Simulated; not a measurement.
# FeNaF3, a composed functional: a self-consistent calculation at fixed positions

Program: an electronic-structure code (development build), plane waves with its own PAW datasets. The cell is a known structure type with other elements put in, at an estimated volume. It was generated, and needn't be a real material.

## Input

Lengths are in Å, energies in eV and positions fractional. Keys for the starting density, mixing and convergence are left out.

```yaml
crystal:
  lattice:
    - [4.048731, 0.0, 0.0]
    - [0.0, 4.048731, 0.0]
    - [0.0, 0.0, 4.048731]
  atoms:
    - { symbol: Fe, position: [0.5, 0.5, 0.5], spin: 4.0 }
    - { symbol: Na, position: [0.0, 0.0, 0.0] }
    - { symbol: F, position: [0.5, 0.5, 0.0] }
    - { symbol: F, position: [0.0, 0.5, 0.5] }
    - { symbol: F, position: [0.5, 0.0, 0.5] }
kpoints:
  mp_grid: { grid: [5, 5, 5], shift: [0, 0, 0] }
magnetization:
  spin_polarized: true
scf:
  occupations: { method: fermi_dirac }
hamiltonian:
  pseudopotentials: { kind: paw }
  xc:
    exchange: pbe
    correlation: pbe
    exx: { coeff: 0.259, omega: 0.279 }
basis:
  ecutwfc: 420
```

## Result

- Free energy: -8394.2807 eV per cell, -1678.8561 eV per atom (its zero depends on the PAW datasets)
- Energy extrapolated to zero smearing: -8394.2807 eV per cell
- Valence electrons: 46
- k-points at the start of the run: 10
- Spin: collinear
- Total spin moment of the cell: about 4.0 μB

Electrons near each atom are the smooth valence density's integral over a sphere (radii in Å: Fe 1.40, Na 1.40, F 0.96). The spheres may overlap, only waves up to 11 Å⁻¹ are summed, and the values aren't ionic charges. The spin moments are the program's own, from other spheres that don't overlap.

| Atom | Electrons | Spin moment, μB |
|---|---|---|
| Fe 1 | 15.61 | 3.48 |
| Na 2 | 8.08 | 0.00 |
| F 3 | 6.78 | 0.07 |
| F 4 | 6.78 | 0.06 |
| F 5 | 6.78 | 0.07 |

Long-wave Fourier components of the smooth valence density, as the integral over the cell of the density times exp(-iG·r), in electrons:

| h k l | d, Å | Re | Im |
|---|---|---|---|
| 0 0 1 | 4.049 | -11.8 | 0.00 |
| 0 1 0 | 4.049 | -11.8 | 0.00 |
| 1 0 0 | 4.049 | -11.7 | 0.00 |
| 0 1 1 | 2.863 | 12.3 | 0.00 |
| 0 1 -1 | 2.863 | 12.1 | 0.00 |
| 1 0 1 | 2.863 | 12.1 | 0.00 |
| 1 0 -1 | 2.863 | 12.1 | 0.00 |
| 1 1 0 | 2.863 | 12.1 | 0.00 |
| 1 -1 0 | 2.863 | 12.1 | 0.00 |
| 1 1 1 | 2.337 | 10.2 | 0.00 |
| 1 1 -1 | 2.337 | 10.3 | 0.00 |
| 1 -1 1 | 2.337 | 10.3 | 0.00 |
| 1 -1 -1 | 2.337 | 10.2 | 0.00 |
| 0 0 2 | 2.024 | 26.3 | 0.00 |

This state isn't known to be the ground state. A hybrid can settle in a wrong state on a partly filled d or f shell, so these values are doubtful.
